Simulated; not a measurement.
# Cs4S8Co2Ge2, PBEsol: a self-consistent calculation at fixed positions

Program: an electronic-structure code (development build), plane waves with its own PAW datasets. The cell is a known structure type with other elements put in, at an estimated volume. It was generated, and needn't be a real material.

## Input

Lengths are in Å, energies in eV and positions fractional. Keys for the starting density, mixing and convergence are left out.

```yaml
crystal:
  lattice:
    - [6.482016, 0.0, 0.0]
    - [3.241008, -6.917674, 0.0]
    - [0.0, 0.0, -9.077048]
  atoms:
    - { symbol: Cs, position: [0.0739, 0.8522, 0.7698] }
    - { symbol: Cs, position: [0.9261, 0.1478, 0.2698] }
    - { symbol: Cs, position: [0.5915, 0.817, 0.4201] }
    - { symbol: Cs, position: [0.4085, 0.183, 0.9201] }
    - { symbol: S, position: [0.646, 0.708, 0.79] }
    - { symbol: S, position: [0.354, 0.292, 0.29] }
    - { symbol: Co, position: [0.7935, 0.413, 0.6921] }
    - { symbol: Co, position: [0.2065, 0.587, 0.1921] }
    - { symbol: Ge, position: [0.6977, 0.6046, 0.9795] }
    - { symbol: Ge, position: [0.3023, 0.3954, 0.4795] }
    - { symbol: S, position: [0.4335, 0.683, 0.08] }
    - { symbol: S, position: [0.5665, 0.317, 0.58] }
    - { symbol: S, position: [0.8835, 0.683, 0.08] }
    - { symbol: S, position: [0.1165, 0.317, 0.58] }
    - { symbol: S, position: [0.827, 0.346, 0.942] }
    - { symbol: S, position: [0.173, 0.654, 0.442] }
kpoints:
  mp_grid: { grid: [3, 3, 2], shift: [0.0, 0.0, 0.0] }
magnetization:
  spin_polarized: false
scf:
  occupations: { method: fermi_dirac }
  lower_state_search: "off"
hamiltonian:
  pseudopotentials: { kind: paw }
  xc: pbesol
basis:
  ecutwfc: 420
```

## Result

- Free energy: -48108.8429 eV per cell, -3006.8027 eV per atom (its zero depends on the PAW datasets)
- Energy extrapolated to zero smearing: -48108.5946 eV per cell
- Valence electrons: 146
- k-points at the start of the run: 8
- Spin: not polarised

Electrons near each atom are the smooth valence density's integral over a sphere (radii in Å: Cs 1.40, S 1.32, Co 1.39, Ge 1.40). The spheres may overlap, only waves up to 11 Å⁻¹ are summed, and the values aren't ionic charges.

| Atom | Electrons |
|---|---|
| Cs 1 | 6.69 |
| Cs 2 | 6.69 |
| Cs 3 | 6.70 |
| Cs 4 | 6.70 |
| S 5 | 5.89 |
| S 6 | 5.89 |
| Co 7 | 17.00 |
| Co 8 | 17.00 |
| Ge 9 | 16.07 |
| Ge 10 | 16.07 |
| S 11 | 6.02 |
| S 12 | 6.02 |
| S 13 | 6.02 |
| S 14 | 6.02 |
| S 15 | 5.95 |
| S 16 | 5.95 |

Long-wave Fourier components of the smooth valence density, as its integral over the cell times exp(-iG·r), in electrons:

| h k l | d, Å | Re | Im |
|---|---|---|---|
| 0 1 0 | 6.918 | -50.4 | 0.00 |
| 1 0 0 | 5.870 | -2.02 | 0.00 |
| 1 1 0 | 5.870 | -2.02 | 0.00 |
| 0 1 1 | 5.502 | 10.9 | 22.0 |
| 0 1 -1 | 5.502 | -10.9 | 22.0 |
| 1 0 1 | 4.929 | -30.4 | 17.1 |
| 1 0 -1 | 4.929 | 30.4 | 17.1 |
| 1 1 1 | 4.929 | 30.4 | -17.1 |
| 1 1 -1 | 4.929 | -30.4 | -17.1 |
| 0 0 2 | 4.538 | 3.80 | -6.68 |
| 0 1 2 | 3.795 | -6.67 | 17.1 |
| 0 1 -2 | 3.795 | -6.67 | -17.1 |
| 1 2 0 | 3.758 | 2.26 | 0.00 |
| 1 -1 0 | 3.758 | 2.26 | 0.00 |

This state isn't known to be the ground state.
